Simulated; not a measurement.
# Cd2NiMoO6, PBE: a self-consistent calculation at fixed positions

Program: an electronic-structure code (development build), plane waves with its own PAW datasets. The cell is disordered. It was generated, and needn't be a real material.

## Input

Lengths are in Å, energies in eV and positions fractional. Keys for the starting density, mixing and convergence are left out.

```yaml
crystal:
  lattice:
    - [4.444424, 0.252554, -0.168479]
    - [-0.265567, 4.413265, 0.840859]
    - [-0.228538, -0.742529, 5.442477]
  atoms:
    - { symbol: Cd, position: [0.562431, 0.836854, 0.761933] }
    - { symbol: Cd, position: [0.629953, 0.371201, 0.478648] }
    - { symbol: Ni, position: [0.148454, 0.240525, 0.715838] }
    - { symbol: Mo, position: [0.385306, 0.888612, 0.238171] }
    - { symbol: O, position: [0.037298, 0.845772, 0.915428] }
    - { symbol: O, position: [0.544381, 0.26137, 0.959691] }
    - { symbol: O, position: [0.089428, 0.697733, 0.639661] }
    - { symbol: O, position: [0.880181, 0.948655, 0.451315] }
    - { symbol: O, position: [0.878823, 0.752773, 0.18822] }
    - { symbol: O, position: [0.095696, 0.496457, 0.37802] }
kpoints:
  mp_grid: { grid: [4, 4, 4], shift: [0.0, 0.5, 0.5] }
magnetization:
  spin_polarized: false
scf:
  occupations: { method: fermi_dirac }
  lower_state_search: "off"
hamiltonian:
  pseudopotentials: { kind: paw }
  xc: pbe
basis:
  ecutwfc: 420
```

## Result

- Free energy: -30687.3522 eV per cell, -3068.7352 eV per atom (its zero depends on the PAW datasets)
- Energy extrapolated to zero smearing: -30687.2161 eV per cell
- Valence electrons: 108
- k-points at the start of the run: 32
- Spin: not polarised

Electrons near each atom are the smooth valence density's integral over a sphere (radii in Å: Cd 1.40, Ni 1.38, Mo 1.40, O 0.95). The spheres may overlap, only waves up to 11 Å⁻¹ are summed, and the values aren't ionic charges.

| Atom | Electrons |
|---|---|
| Cd 1 | 19.02 |
| Cd 2 | 19.02 |
| Ni 3 | 17.67 |
| Mo 4 | 12.38 |
| O 5 | 5.58 |
| O 6 | 5.49 |
| O 7 | 5.56 |
| O 8 | 5.57 |
| O 9 | 5.51 |
| O 10 | 5.56 |

Long-wave Fourier components of the smooth valence density, as its integral over the cell times exp(-iG·r), in electrons:

| h k l | d, Å | Re | Im |
|---|---|---|---|
| 0 0 1 | 5.469 | -19.0 | 17.5 |
| 0 1 0 | 4.494 | 6.71 | 3.62 |
| 1 0 0 | 4.438 | -8.81 | 0.49 |
| 1 0 -1 | 3.601 | -6.77 | -6.36 |
| 0 1 1 | 3.568 | 19.4 | 16.6 |
| 0 1 -1 | 3.383 | 6.55 | 6.01 |
| 1 0 1 | 3.309 | 4.62 | -5.76 |
| 1 -1 0 | 3.167 | 1.45 | -2.68 |
| 1 1 0 | 3.149 | -7.88 | -4.01 |
| 1 -1 -1 | 2.867 | 17.2 | -10.8 |
| 1 1 -1 | 2.756 | -16.9 | 14.2 |
| 0 0 2 | 2.735 | -13.3 | 3.90 |
| 1 1 1 | 2.702 | 0.59 | -12.9 |
| 1 -1 1 | 2.629 | -16.2 | 13.7 |

This state isn't known to be the ground state.
